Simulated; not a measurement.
# ZnCl2, PBE: a self-consistent calculation at fixed positions

Program: an electronic-structure code (development build), plane waves with its own PAW datasets. The cell is a known structure type with other elements put in, then strained and with its atoms displaced. It was generated, and needn't be a real material.

## Input

Lengths are in Å, energies in eV and positions fractional. Keys for the starting density, mixing and convergence are left out.

```yaml
crystal:
  lattice:
    - [3.63462, 0.006881, 0.009032]
    - [-1.81135, 3.122066, -0.001036]
    - [0.010413, -2.077267, 5.850583]
  atoms:
    - { symbol: Zn, position: [0.984639, 0.014835, 0.001972] }
    - { symbol: Cl, position: [0.272242, 0.509496, 0.759523] }
    - { symbol: Cl, position: [0.748167, 0.490694, 0.25154] }
kpoints:
  mp_grid: { grid: [6, 6, 3], shift: [0.0, 0.0, 0.5] }
magnetization:
  spin_polarized: false
scf:
  occupations: { method: fermi_dirac }
  lower_state_search: "off"
hamiltonian:
  pseudopotentials: { kind: paw }
  xc: pbe
basis:
  ecutwfc: 420
```

## Result

- Free energy: -5481.1875 eV per cell, -1827.0625 eV per atom (its zero depends on the PAW datasets)
- Energy extrapolated to zero smearing: -5481.1875 eV per cell
- Valence electrons: 26
- k-points at the start of the run: 56
- Spin: not polarised

Electrons near each atom are the smooth valence density's integral over a sphere (radii in Å: Zn 1.40, Cl 1.28). The spheres may overlap, only waves up to 11 Å⁻¹ are summed, and the values aren't ionic charges.

| Atom | Electrons |
|---|---|
| Zn 1 | 11.00 |
| Cl 2 | 6.21 |
| Cl 3 | 6.20 |

Long-wave Fourier components of the smooth valence density, as its integral over the cell times exp(-iG·r), in electrons:

| h k l | d, Å | Re | Im |
|---|---|---|---|
| 0 0 1 | 5.853 | 10.9 | -0.15 |
| 1 0 0 | 3.101 | 7.89 | 0.85 |
| 1 -1 0 | 3.086 | 8.43 | 1.59 |
| 0 1 -1 | 3.076 | 8.66 | -0.68 |
| 1 0 -1 | 2.958 | 1.39 | 1.12 |
| 1 -1 1 | 2.957 | 1.35 | 2.16 |
| 0 1 0 | 2.946 | 1.44 | -0.78 |
| 0 0 2 | 2.926 | 1.58 | 0.26 |
| 1 0 1 | 2.564 | 12.9 | 0.12 |
| 1 -1 -1 | 2.548 | 12.8 | 1.39 |
| 0 1 -2 | 2.543 | 12.9 | -0.16 |
| 1 -1 2 | 2.343 | 6.74 | 1.25 |
| 1 0 -2 | 2.337 | 7.18 | 0.88 |
| 0 1 1 | 2.337 | 6.71 | -0.75 |

This state isn't known to be the ground state.
